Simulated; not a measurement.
# Bi2O2Pd2, a composed functional: a self-consistent calculation at fixed positions

Program: an electronic-structure code (development build), plane waves with its own PAW datasets. The cell is a known structure type with other elements put in, at an estimated volume. It was generated, and needn't be a real material.

## Input

Lengths are in Å, energies in eV and positions fractional. Keys for the starting density, mixing and convergence are left out.

```yaml
crystal:
  lattice:
    - [3.62483673, 0.0, 0.0]
    - [0.0, 3.62483673, 0.0]
    - [0.0, 0.0, 7.49934293]
  atoms:
    - { symbol: Bi, position: [0.0, 0.5, 0.153] }
    - { symbol: Bi, position: [0.5, 0.0, 0.847] }
    - { symbol: O, position: [0.0, 0.0, 0.0] }
    - { symbol: O, position: [0.5, 0.5, 0.0] }
    - { symbol: Pd, position: [0.0, 0.5, 0.65] }
    - { symbol: Pd, position: [0.5, 0.0, 0.35] }
kpoints:
  mp_grid: { grid: [5, 5, 3], shift: [0.5, 0.5, 0.5] }
magnetization:
  spin_polarized: false
scf:
  occupations: { method: fermi_dirac }
  lower_state_search: "off"
hamiltonian:
  pseudopotentials: { kind: paw }
  xc: { exchange: rpw86, correlation: pbe }
basis:
  ecutwfc: 420
```

## Result

- Free energy: -40140.4666 eV per cell, -6690.0778 eV per atom (its zero depends on the PAW datasets)
- Energy extrapolated to zero smearing: -40140.3954 eV per cell
- Valence electrons: 78
- k-points at the start of the run: 12
- Spin: not polarised

Electrons near each atom are the smooth valence density's integral over a sphere (radii in Å: Bi 1.40, O 0.95, Pd 1.40). The spheres may overlap, only waves up to 11 Å⁻¹ are summed, and the values aren't ionic charges.

| Atom | Electrons |
|---|---|
| Bi 1 | 13.06 |
| Bi 2 | 13.06 |
| O 3 | 5.88 |
| O 4 | 5.88 |
| Pd 5 | 17.15 |
| Pd 6 | 17.15 |

Long-wave Fourier components of the smooth valence density, as its integral over the cell times exp(-iG·r), in electrons:

| h k l | d, Å | Re | Im |
|---|---|---|---|
| 0 0 1 | 7.499 | 6.84 | 0.00 |
| 0 0 2 | 3.750 | -5.24 | 0.00 |
| 0 1 1 | 3.264 | 0.00 | -6.14 |
| 0 1 -1 | 3.264 | 0.00 | 6.14 |
| 1 0 1 | 3.264 | 0.00 | 6.14 |
| 1 0 -1 | 3.264 | 0.00 | -6.14 |
| 0 1 2 | 2.606 | 0.00 | 32.1 |
| 0 1 -2 | 2.606 | 0.00 | -32.1 |
| 1 0 2 | 2.606 | 0.00 | -32.1 |
| 1 0 -2 | 2.606 | 0.00 | 32.1 |
| 1 1 0 | 2.563 | -25.3 | 0.00 |
| 1 -1 0 | 2.563 | -25.3 | 0.00 |
| 0 0 3 | 2.500 | 14.4 | 0.00 |
| 1 1 1 | 2.425 | 12.0 | 0.00 |

This state isn't known to be the ground state.
